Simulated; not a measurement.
# Sb2YbMg2, PBE: a self-consistent calculation at fixed positions

Program: an electronic-structure code (development build), plane waves with its own PAW datasets. The cell matches entry 7222677 of the Crystallography Open Database, at 0.993 times its volume per atom.

## Input

Lengths are in Å, energies in eV and positions fractional. Keys for the starting density, mixing and convergence are left out.

```yaml
crystal:
  lattice:
    - [4.639336, 0.0, 0.0]
    - [-2.319668, 4.017784, 0.0]
    - [0.0, 0.0, 7.522708]
  atoms:
    - { symbol: Sb, position: [0.6667, 0.3333, 0.24529] }
    - { symbol: Sb, position: [0.3333, 0.6667, 0.75471] }
    - { symbol: Yb, position: [0.0, 0.0, 0.0] }
    - { symbol: Mg, position: [0.6667, 0.3333, 0.6317] }
    - { symbol: Mg, position: [0.3333, 0.6667, 0.3683] }
kpoints:
  mp_grid: { grid: [5, 5, 3], shift: [0.0, 0.0, 0.5] }
magnetization:
  spin_polarized: false
scf:
  occupations: { method: fermi_dirac }
  lower_state_search: "off"
hamiltonian:
  pseudopotentials: { kind: paw }
  xc: pbe
basis:
  ecutwfc: 420
```

## Result

- Free energy: -30614.9976 eV per cell, -6122.9995 eV per atom (its zero depends on the PAW datasets)
- Energy extrapolated to zero smearing: -30614.9557 eV per cell
- Valence electrons: 74
- k-points at the start of the run: 24
- Spin: not polarised

Electrons near each atom are the smooth valence density's integral over a sphere (radii in Å: Sb 1.40, Yb 1.40, Mg 1.40). The spheres may overlap, only waves up to 11 Å⁻¹ are summed, and the values aren't ionic charges.

| Atom | Electrons |
|---|---|
| Sb 1 | 13.28 |
| Sb 2 | 13.28 |
| Yb 3 | 21.99 |
| Mg 4 | 8.92 |
| Mg 5 | 8.92 |

Long-wave Fourier components of the smooth valence density, as its integral over the cell times exp(-iG·r), in electrons:

| h k l | d, Å | Re | Im |
|---|---|---|---|
| 0 0 1 | 7.523 | 10.5 | 0.00 |
| 0 0 2 | 3.761 | -3.98 | 0.00 |
| 0 1 1 | 3.544 | 14.8 | 0.00 |
| 0 1 -1 | 3.544 | 30.7 | 0.00 |
| 1 0 1 | 3.544 | 30.7 | 0.00 |
| 1 0 -1 | 3.544 | 14.8 | 0.00 |
| 1 -1 1 | 3.544 | 14.8 | 0.00 |
| 1 -1 -1 | 3.544 | 30.7 | 0.00 |
| 0 1 2 | 2.746 | 11.8 | 0.00 |
| 0 1 -2 | 2.746 | 36.9 | 0.00 |
| 1 0 2 | 2.746 | 36.9 | 0.00 |
| 1 0 -2 | 2.746 | 11.8 | 0.00 |
| 1 -1 2 | 2.746 | 11.9 | 0.00 |
| 1 -1 -2 | 2.746 | 36.9 | 0.00 |

This state isn't known to be the ground state.
